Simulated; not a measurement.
# GdS2Rb, PBE: a self-consistent calculation at fixed positions

Program: an electronic-structure code (development build), plane waves with its own PAW datasets. The cell is strained, with displaced atoms. It was generated, and needn't be a real material.

## Input

Lengths are in Å, energies in eV and positions fractional. Keys for the starting density, mixing and convergence are left out.

```yaml
crystal:
  lattice:
    - [2.02139, 3.464915, -0.140146]
    - [-2.015743, 3.461655, -0.017793]
    - [-2.244868, 0.983438, 7.563389]
  atoms:
    - { symbol: Gd, position: [0.507838, 0.001525, 0.51351] }
    - { symbol: S, position: [0.368677, 0.489976, 0.691883] }
    - { symbol: S, position: [0.754386, 0.447197, 0.296812] }
    - { symbol: Rb, position: [0.959048, 0.007908, 0.960698] }
kpoints:
  mp_grid: { grid: [5, 5, 3], shift: [0.0, 0.5, 0.5] }
magnetization:
  spin_polarized: false
scf:
  occupations: { method: fermi_dirac }
  lower_state_search: "off"
hamiltonian:
  pseudopotentials: { kind: paw }
  xc: pbe
basis:
  ecutwfc: 420
```

## Result

- Free energy: -14402.4741 eV per cell, -3600.6185 eV per atom (its zero depends on the PAW datasets)
- Energy extrapolated to zero smearing: -14402.0661 eV per cell
- Valence electrons: 39
- k-points at the start of the run: 38
- Spin: not polarised

Electrons near each atom are the smooth valence density's integral over a sphere (radii in Å: Gd 1.40, S 1.32, Rb 1.40). The spheres may overlap, only waves up to 11 Å⁻¹ are summed, and the values aren't ionic charges.

| Atom | Electrons |
|---|---|
| Gd 1 | 15.91 |
| S 2 | 5.55 |
| S 3 | 5.30 |
| Rb 4 | 7.56 |

Long-wave Fourier components of the smooth valence density, as its integral over the cell times exp(-iG·r), in electrons:

| h k l | d, Å | Re | Im |
|---|---|---|---|
| 0 0 1 | 7.512 | -12.1 | 3.06 |
| 0 0 2 | 3.756 | 11.0 | -0.03 |
| 0 1 1 | 3.459 | -5.52 | 2.36 |
| 1 1 0 | 3.444 | -3.67 | 1.13 |
| 1 0 0 | 3.404 | -9.05 | 2.61 |
| 1 0 -1 | 3.400 | 11.8 | 2.57 |
| 0 1 0 | 3.301 | 9.94 | -1.56 |
| 1 1 1 | 3.267 | 9.29 | 1.37 |
| 1 1 -1 | 3.010 | 18.3 | -0.73 |
| 0 1 2 | 3.003 | 18.7 | 1.18 |
| 1 0 1 | 2.868 | 18.2 | -1.26 |
| 1 0 -2 | 2.862 | -2.45 | -4.00 |
| 0 1 -1 | 2.718 | -4.18 | -1.38 |
| 1 1 2 | 2.687 | -5.81 | 4.33 |

This state isn't known to be the ground state.
